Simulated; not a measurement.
# Dy4Pb2Pd4, r2SCAN: a self-consistent calculation at fixed positions

Program: an electronic-structure code (development build), plane waves with its own PAW datasets. The cell matches entry 1532876 of the Crystallography Open Database, at 1.001 times its volume per atom.

## Input

Lengths are in Å, energies in eV and positions fractional. Keys for the starting density, mixing and convergence are left out.

```yaml
crystal:
  lattice:
    - [7.751643, 0.0, 0.0]
    - [0.0, 7.751643, 0.0]
    - [0.0, 0.0, 3.657711]
  atoms:
    - { symbol: Dy, position: [0.1726, 0.6726, 0.5] }
    - { symbol: Dy, position: [0.3274, 0.1726, 0.5] }
    - { symbol: Dy, position: [0.8274, 0.3274, 0.5] }
    - { symbol: Dy, position: [0.6726, 0.8274, 0.5] }
    - { symbol: Pb, position: [0.0, 0.0, 0.0] }
    - { symbol: Pb, position: [0.5, 0.5, 0.0] }
    - { symbol: Pd, position: [0.3741, 0.8741, 0.0] }
    - { symbol: Pd, position: [0.1259, 0.3741, 0.0] }
    - { symbol: Pd, position: [0.6259, 0.1259, 0.0] }
    - { symbol: Pd, position: [0.8741, 0.6259, 0.0] }
kpoints:
  mp_grid: { grid: [3, 3, 5], shift: [0.0, 0.0, 0.0] }
magnetization:
  spin_polarized: false
scf:
  occupations: { method: fermi_dirac, width: 0.0215 }
  lower_state_search: standard
hamiltonian:
  pseudopotentials: { kind: paw }
  xc: r2scan
basis:
  ecutwfc: 500
```

## Result

- Free energy: -94246.2497 eV per cell, -9424.6250 eV per atom (its zero depends on the PAW datasets)
- Energy extrapolated to zero smearing: -94246.1851 eV per cell
- Valence electrons: 180
- k-points at the start of the run: 23 (the crystal's symmetry wasn't imposed)
- Spin: not polarised

Electrons near each atom are the smooth valence density's integral over a sphere (radii in Å: Dy 1.40, Pb 1.40, Pd 1.40). The spheres may overlap, only waves up to 11 Å⁻¹ are summed, and the values aren't ionic charges.

| Atom | Electrons |
|---|---|
| Dy 1 | 17.88 |
| Dy 2 | 17.88 |
| Dy 3 | 17.88 |
| Dy 4 | 17.88 |
| Pb 5 | 12.12 |
| Pb 6 | 12.13 |
| Pd 7 | 17.43 |
| Pd 8 | 17.43 |
| Pd 9 | 17.43 |
| Pd 10 | 17.43 |

Long-wave Fourier components of the smooth valence density, as its integral over the cell times exp(-iG·r), in electrons:

| h k l | d, Å | Re | Im |
|---|---|---|---|
| 1 1 0 | 5.481 | -23.2 | 0.00 |
| 1 -1 0 | 5.481 | -23.2 | 0.00 |
| 0 2 0 | 3.876 | -15.0 | 0.00 |
| 2 0 0 | 3.876 | -15.0 | 0.00 |
| 0 0 1 | 3.658 | 14.6 | 0.00 |
| 1 2 0 | 3.467 | -3.70 | 0.00 |
| 1 -2 0 | 3.467 | 3.64 | 0.00 |
| 2 1 0 | 3.467 | 3.64 | 0.00 |
| 2 -1 0 | 3.467 | -3.70 | 0.00 |
| 1 1 1 | 3.042 | 2.99 | 0.00 |
| 1 1 -1 | 3.042 | 2.99 | 0.00 |
| 1 -1 1 | 3.042 | 2.99 | 0.00 |
| 1 -1 -1 | 3.042 | 2.99 | 0.00 |
| 2 2 0 | 2.741 | 28.6 | 0.00 |

This state isn't known to be the ground state.
